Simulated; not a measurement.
# Hg2, PBE: a self-consistent calculation at fixed positions

Program: an electronic-structure code (development build), plane waves with its own PAW datasets. The cell is a crystal's, with a point defect. It was generated, and needn't be a real material.

## Input

Lengths are in Å, energies in eV and positions fractional. Keys for the starting density, mixing and convergence are left out.

```yaml
crystal:
  lattice:
    - [4.881883, -0.016561, 0.057424]
    - [-2.455284, 4.249735, 0.020212]
    - [0.041134, 0.040466, 3.538083]
  atoms:
    - { symbol: Hg, position: [0.304503, 0.635394, 0.486051] }
    - { symbol: Hg, position: [0.692941, 0.341627, 0.454939] }
kpoints:
  mp_grid: { grid: [4, 4, 5], shift: [0.5, 0.0, 0.0] }
magnetization:
  spin_polarized: false
scf:
  occupations: { method: fermi_dirac }
  lower_state_search: "off"
hamiltonian:
  pseudopotentials: { kind: paw }
  xc: pbe
basis:
  ecutwfc: 420
```

## Result

- Free energy: -27626.4275 eV per cell, -13813.2138 eV per atom (its zero depends on the PAW datasets)
- Energy extrapolated to zero smearing: -27626.4146 eV per cell
- Valence electrons: 40
- k-points at the start of the run: 40
- Spin: not polarised

Electrons near each atom are the smooth valence density's integral over a sphere (radii in Å: Hg 1.40). The spheres may overlap, only waves up to 11 Å⁻¹ are summed, and the values aren't ionic charges.

| Atom | Electrons |
|---|---|
| Hg 1 | 18.58 |
| Hg 2 | 18.58 |

Long-wave Fourier components of the smooth valence density, as its integral over the cell times exp(-iG·r), in electrons:

| h k l | d, Å | Re | Im |
|---|---|---|---|
| 1 -1 0 | 4.244 | -16.8 | 1.08 |
| 0 1 0 | 4.240 | -18.7 | -1.35 |
| 1 0 0 | 4.217 | -10.7 | -0.09 |
| 0 0 1 | 3.537 | -27.6 | -5.17 |
| 1 0 1 | 2.753 | 9.85 | 1.93 |
| 0 1 1 | 2.747 | 11.7 | 3.08 |
| 1 -1 1 | 2.729 | 10.4 | 1.27 |
| 1 -1 -1 | 2.705 | 13.7 | -3.50 |
| 0 1 -1 | 2.686 | 15.3 | -1.74 |
| 1 0 -1 | 2.668 | 5.52 | -0.99 |
| 1 -2 0 | 2.454 | 20.3 | -2.78 |
| 2 -1 0 | 2.440 | 19.8 | -1.12 |
| 1 1 0 | 2.439 | 19.4 | 1.56 |
| 2 -2 0 | 2.122 | -6.92 | 0.89 |

This state isn't known to be the ground state.
